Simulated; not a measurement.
# Si4Cu2Pd4, r2SCAN: a self-consistent calculation at fixed positions

Program: an electronic-structure code (development build), plane waves with its own PAW datasets. The cell is disordered. It was generated, and needn't be a real material.

## Input

Lengths are in Å, energies in eV and positions fractional. Keys for the starting density, mixing and convergence are left out.

```yaml
crystal:
  lattice:
    - [5.385922, 0.233878, -0.034676]
    - [0.016734, 5.0158, 0.134007]
    - [0.132718, 0.075392, 5.592575]
  atoms:
    - { symbol: Si, position: [0.482241, 0.74654, 0.85477] }
    - { symbol: Si, position: [0.620468, 0.131654, 0.291272] }
    - { symbol: Cu, position: [0.651216, 0.521497, 0.524295] }
    - { symbol: Cu, position: [0.009899, 0.945992, 0.408937] }
    - { symbol: Pd, position: [0.941102, 0.732798, 0.831894] }
    - { symbol: Pd, position: [0.91881, 0.228293, 0.963323] }
    - { symbol: Pd, position: [0.081469, 0.447324, 0.348305] }
    - { symbol: Pd, position: [0.349719, 0.153893, 0.646765] }
    - { symbol: Si, position: [0.393563, 0.771143, 0.24397] }
    - { symbol: Si, position: [0.373136, 0.355285, 0.028051] }
kpoints:
  mp_grid: { grid: [4, 4, 3], shift: [0.5, 0.5, 0.5] }
magnetization:
  spin_polarized: false
scf:
  occupations: { method: fermi_dirac }
  lower_state_search: "off"
hamiltonian:
  pseudopotentials: { kind: paw }
  xc: r2scan
basis:
  ecutwfc: 500
```

## Result

- Free energy: -43760.3855 eV per cell, -4376.0386 eV per atom (its zero depends on the PAW datasets)
- Energy extrapolated to zero smearing: -43760.3085 eV per cell
- Valence electrons: 126
- k-points at the start of the run: 24
- Spin: not polarised

Electrons near each atom are the smooth valence density's integral over a sphere (radii in Å: Si 1.40, Cu 1.40, Pd 1.40). The spheres may overlap, only waves up to 11 Å⁻¹ are summed, and the values aren't ionic charges.

| Atom | Electrons |
|---|---|
| Si 1 | 3.75 |
| Si 2 | 3.83 |
| Cu 3 | 18.78 |
| Cu 4 | 18.74 |
| Pd 5 | 17.33 |
| Pd 6 | 17.37 |
| Pd 7 | 17.57 |
| Pd 8 | 17.58 |
| Si 9 | 3.81 |
| Si 10 | 3.85 |

Long-wave Fourier components of the smooth valence density, as its integral over the cell times exp(-iG·r), in electrons:

| h k l | d, Å | Re | Im |
|---|---|---|---|
| 0 0 1 | 5.589 | -23.6 | 6.47 |
| 1 0 0 | 5.385 | 31.2 | 4.01 |
| 0 1 0 | 5.008 | -5.70 | -8.24 |
| 1 0 1 | 3.909 | 4.56 | -5.04 |
| 1 0 -1 | 3.847 | 14.5 | 16.6 |
| 0 1 1 | 3.805 | 3.39 | 0.36 |
| 1 1 0 | 3.754 | -1.31 | -5.47 |
| 0 1 -1 | 3.659 | 7.28 | -7.52 |
| 1 -1 0 | 3.586 | 18.1 | -18.1 |
| 1 1 1 | 3.177 | -0.43 | -6.34 |
| 1 1 -1 | 3.059 | -0.45 | 14.2 |
| 1 -1 -1 | 3.043 | -42.3 | 15.6 |
| 1 -1 1 | 2.994 | 1.11 | 29.4 |
| 0 0 2 | 2.795 | 15.8 | 23.4 |

This state isn't known to be the ground state.
